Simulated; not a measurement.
# As4H12, r2SCAN: a self-consistent calculation at fixed positions

Program: an electronic-structure code (development build), plane waves with its own PAW datasets. The cell is a known structure type with other elements put in, then strained and with its atoms displaced. It was generated, and needn't be a real material.

## Input

Lengths are in Å, energies in eV and positions fractional. Keys for the starting density, mixing and convergence are left out.

```yaml
crystal:
  lattice:
    - [6.719523, -0.083055, 0.012991]
    - [-0.083055, 6.411215, 0.017483]
    - [0.012991, 0.017483, 6.669056]
  atoms:
    - { symbol: As, position: [0.266464, 0.257563, 0.237485] }
    - { symbol: As, position: [0.259334, 0.755612, 0.72998] }
    - { symbol: As, position: [0.752263, 0.745917, 0.258822] }
    - { symbol: As, position: [0.745981, 0.247408, 0.75518] }
    - { symbol: H, position: [0.174067, 0.48881, 0.004838] }
    - { symbol: H, position: [0.987585, 0.693209, 0.514693] }
    - { symbol: H, position: [0.821933, 0.510535, 0.016241] }
    - { symbol: H, position: [0.985107, 0.325782, 0.499902] }
    - { symbol: H, position: [0.991492, 0.173596, 0.508142] }
    - { symbol: H, position: [0.503469, 0.986232, 0.680871] }
    - { symbol: H, position: [0.001938, 0.812039, 0.504434] }
    - { symbol: H, position: [0.498525, 0.008048, 0.312776] }
    - { symbol: H, position: [0.327423, 0.496682, 0.006063] }
    - { symbol: H, position: [0.480457, 0.996352, 0.194124] }
    - { symbol: H, position: [0.680129, 0.50067, 0.988492] }
    - { symbol: H, position: [0.509558, 0.999517, 0.820477] }
kpoints:
  mp_grid: { grid: [3, 3, 3], shift: [0.0, 0.0, 0.0] }
magnetization:
  spin_polarized: false
scf:
  occupations: { method: tetrahedron }
  lower_state_search: "off"
hamiltonian:
  pseudopotentials: { kind: paw }
  xc: r2scan
basis:
  ecutwfc: 500
```

## Result

- Free energy: -19632.5821 eV per cell, -1227.0364 eV per atom (its zero depends on the PAW datasets)
- Valence electrons: 72
- k-points at the start of the run: 14
- Spin: not polarised

Electrons near each atom are the smooth valence density's integral over a sphere (radii in Å: As 1.40, H 0.66). The spheres may overlap, only waves up to 11 Å⁻¹ are summed, and the values aren't ionic charges.

| Atom | Electrons |
|---|---|
| As 1 | 13.51 |
| As 2 | 13.54 |
| As 3 | 13.51 |
| As 4 | 13.53 |
| H 5 | 0.56 |
| H 6 | 0.75 |
| H 7 | 0.59 |
| H 8 | 0.59 |
| H 9 | 0.59 |
| H 10 | 0.61 |
| H 11 | 0.75 |
| H 12 | 0.72 |
| H 13 | 0.56 |
| H 14 | 0.72 |
| H 15 | 0.59 |
| H 16 | 0.61 |

Long-wave Fourier components of the smooth valence density, as its integral over the cell times exp(-iG·r), in electrons:

| h k l | d, Å | Re | Im |
|---|---|---|---|
| 1 0 0 | 6.718 | -2.36 | 0.27 |
| 0 0 1 | 6.669 | -0.97 | -0.04 |
| 0 1 0 | 6.410 | -0.27 | 0.11 |
| 1 0 1 | 4.742 | -3.12 | 0.35 |
| 1 0 -1 | 4.723 | -2.78 | -0.06 |
| 1 -1 0 | 4.697 | -2.90 | -1.16 |
| 0 1 1 | 4.634 | -3.02 | -2.15 |
| 0 1 -1 | 4.609 | -3.00 | -5.30 |
| 1 1 0 | 4.580 | -2.77 | 0.97 |
| 1 -1 -1 | 3.842 | 2.87 | 45.4 |
| 1 -1 1 | 3.838 | 0.10 | -45.4 |
| 1 1 1 | 3.787 | 0.60 | 45.4 |
| 1 1 -1 | 3.764 | -3.54 | -44.7 |
| 2 0 0 | 3.359 | -38.7 | 3.59 |

This state isn't known to be the ground state.
